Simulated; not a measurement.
# Li2Rh2Sn8, revPBE: a self-consistent calculation at fixed positions

Program: an electronic-structure code (development build), plane waves with its own PAW datasets. The cell is a slab in vacuum. It was generated, and needn't be a real material.

## Input

Lengths are in Å, energies in eV and positions fractional. Keys for the starting density, mixing and convergence are left out.

```yaml
crystal:
  lattice:
    - [6.695962, 0.0, 0.0]
    - [3.536942, -6.647088, 0.0]
    - [0.0, 0.0, 21.91598578]
  atoms:
    - { symbol: Li, position: [0.019825, 0.064043, 0.39478031] }
    - { symbol: Li, position: [0.665886, 0.826031, 0.5315998] }
    - { symbol: Rh, position: [0.825673, 0.457505, 0.46522267] }
    - { symbol: Rh, position: [0.477841, 0.212126, 0.60044844] }
    - { symbol: Sn, position: [0.012992, 0.469178, 0.58772264] }
    - { symbol: Sn, position: [0.469476, 0.545438, 0.54005147] }
    - { symbol: Sn, position: [0.504807, 0.78123, 0.40107344] }
    - { symbol: Sn, position: [0.063107, 0.691298, 0.45051339] }
    - { symbol: Sn, position: [0.263452, 0.971243, 0.61215525] }
    - { symbol: Sn, position: [0.553407, 0.343906, 0.38784475] }
    - { symbol: Sn, position: [0.853, 0.108358, 0.52311346] }
    - { symbol: Sn, position: [0.297812, 0.206684, 0.4757602] }
kpoints:
  mp_grid: { grid: [3, 3, 1], shift: [0.5, 0.0, 0.0] }
magnetization:
  spin_polarized: false
scf:
  occupations: { method: fermi_dirac }
  lower_state_search: "off"
hamiltonian:
  pseudopotentials: { kind: paw }
  xc: revpbe
efield:
  axis: 3
  dipole_correction: true
  amplitude: 0.26
basis:
  ecutwfc: 420
```

## Result

- Free energy: -61469.4030 eV per cell, -5122.4503 eV per atom (its zero depends on the PAW datasets)
- Energy extrapolated to zero smearing: -61469.2918 eV per cell
- Valence electrons: 152
- k-points at the start of the run: 5
- Spin: not polarised

Electrons near each atom are the smooth valence density's integral over a sphere (radii in Å: Li 1.40, Rh 1.40, Sn 1.40). The spheres may overlap, only waves up to 11 Å⁻¹ are summed, and the values aren't ionic charges.

| Atom | Electrons |
|---|---|
| Li 1 | 2.54 |
| Li 2 | 2.71 |
| Rh 3 | 16.20 |
| Rh 4 | 16.05 |
| Sn 5 | 12.09 |
| Sn 6 | 12.19 |
| Sn 7 | 12.11 |
| Sn 8 | 12.14 |
| Sn 9 | 12.09 |
| Sn 10 | 12.12 |
| Sn 11 | 12.18 |
| Sn 12 | 12.17 |

Long-wave Fourier components of the smooth valence density, as its integral over the cell times exp(-iG·r), in electrons:

| h k l | d, Å | Re | Im |
|---|---|---|---|
| 0 0 1 | 21.916 | -133 | 3.26 |
| 0 0 2 | 10.958 | 85.7 | -4.68 |
| 0 0 3 | 7.305 | -30.3 | 3.11 |
| 0 1 0 | 6.647 | -15.5 | -20.6 |
| 0 1 1 | 6.361 | 24.6 | 25.8 |
| 0 1 -1 | 6.361 | 6.67 | 9.80 |
| 1 1 0 | 6.048 | -1.06 | -5.71 |
| 1 0 0 | 5.911 | -16.2 | -4.09 |
| 1 1 1 | 5.830 | -1.40 | -3.21 |
| 1 1 -1 | 5.830 | 3.32 | 12.9 |
| 1 0 1 | 5.707 | 21.0 | 4.68 |
| 1 0 -1 | 5.707 | 0.26 | -1.34 |
| 0 1 2 | 5.683 | -30.4 | -22.6 |
| 0 1 -2 | 5.683 | -0.44 | 1.05 |

This state isn't known to be the ground state.
